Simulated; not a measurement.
# Y3Ga3Mg3, r2SCAN: a self-consistent calculation at fixed positions

Program: an electronic-structure code (development build), plane waves with its own PAW datasets. The cell is strained, with displaced atoms. It was generated, and needn't be a real material.

## Input

Lengths are in Å, energies in eV and positions fractional. Keys for the starting density, mixing and convergence are left out.

```yaml
crystal:
  lattice:
    - [3.654764, 6.218076, -0.101296]
    - [-3.573902, 6.17139, -0.019913]
    - [-0.049492, -0.042558, 4.410471]
  atoms:
    - { symbol: "Y", position: [0.568768, 0.42815, 0.518052] }
    - { symbol: "Y", position: [0.410449, 0.00747, 0.482965] }
    - { symbol: "Y", position: [0.003754, 0.566046, 0.518805] }
    - { symbol: Ga, position: [0.341169, 0.334788, 0.006577] }
    - { symbol: Ga, position: [0.663513, 0.657524, 0.009426] }
    - { symbol: Ga, position: [0.990483, 0.001469, 0.508356] }
    - { symbol: Mg, position: [0.238251, 0.75164, 0.99672] }
    - { symbol: Mg, position: [0.751496, 0.004512, 0.014426] }
    - { symbol: Mg, position: [0.00117, 0.244738, 0.008679] }
kpoints:
  mp_grid: { grid: [3, 3, 4], shift: [0.5, 0.0, 0.5] }
magnetization:
  spin_polarized: false
scf:
  occupations: { method: fermi_dirac }
  lower_state_search: "off"
hamiltonian:
  pseudopotentials: { kind: paw }
  xc: r2scan
basis:
  ecutwfc: 500
```

## Result

- Free energy: -28734.3435 eV per cell, -3192.7048 eV per atom (its zero depends on the PAW datasets)
- Energy extrapolated to zero smearing: -28734.3212 eV per cell
- Valence electrons: 102
- k-points at the start of the run: 18
- Spin: not polarised

Electrons near each atom are the smooth valence density's integral over a sphere (radii in Å: Y 1.40, Ga 1.40, Mg 1.40). The spheres may overlap, only waves up to 11 Å⁻¹ are summed, and the values aren't ionic charges.

| Atom | Electrons |
|---|---|
| Y 1 | 8.84 |
| Y 2 | 8.82 |
| Y 3 | 8.83 |
| Ga 4 | 12.26 |
| Ga 5 | 12.18 |
| Ga 6 | 12.16 |
| Mg 7 | 9.03 |
| Mg 8 | 9.01 |
| Mg 9 | 9.02 |

Long-wave Fourier components of the smooth valence density, as the integral over the cell of the density times exp(-iG·r), in electrons:

| h k l | d, Å | Re | Im |
|---|---|---|---|
| 1 0 0 | 6.277 | 2.23 | -0.38 |
| 0 1 0 | 6.208 | 1.36 | -1.38 |
| 1 1 0 | 6.194 | 3.98 | 0.63 |
| 0 0 1 | 4.409 | 13.5 | -0.63 |
| 1 0 -1 | 3.658 | -7.99 | -0.98 |
| 1 1 -1 | 3.625 | -5.30 | -1.54 |
| 1 -1 0 | 3.613 | 15.8 | 3.72 |
| 0 1 1 | 3.611 | -8.05 | -1.53 |
| 2 1 0 | 3.605 | 15.2 | -3.04 |
| 0 1 -1 | 3.579 | -7.07 | 1.76 |
| 1 2 0 | 3.566 | 15.4 | 5.56 |
| 1 1 1 | 3.560 | -6.42 | 1.91 |
| 1 0 1 | 3.559 | -7.21 | 1.64 |
| 2 0 0 | 3.138 | 5.19 | 0.84 |

This state isn't known to be the ground state.
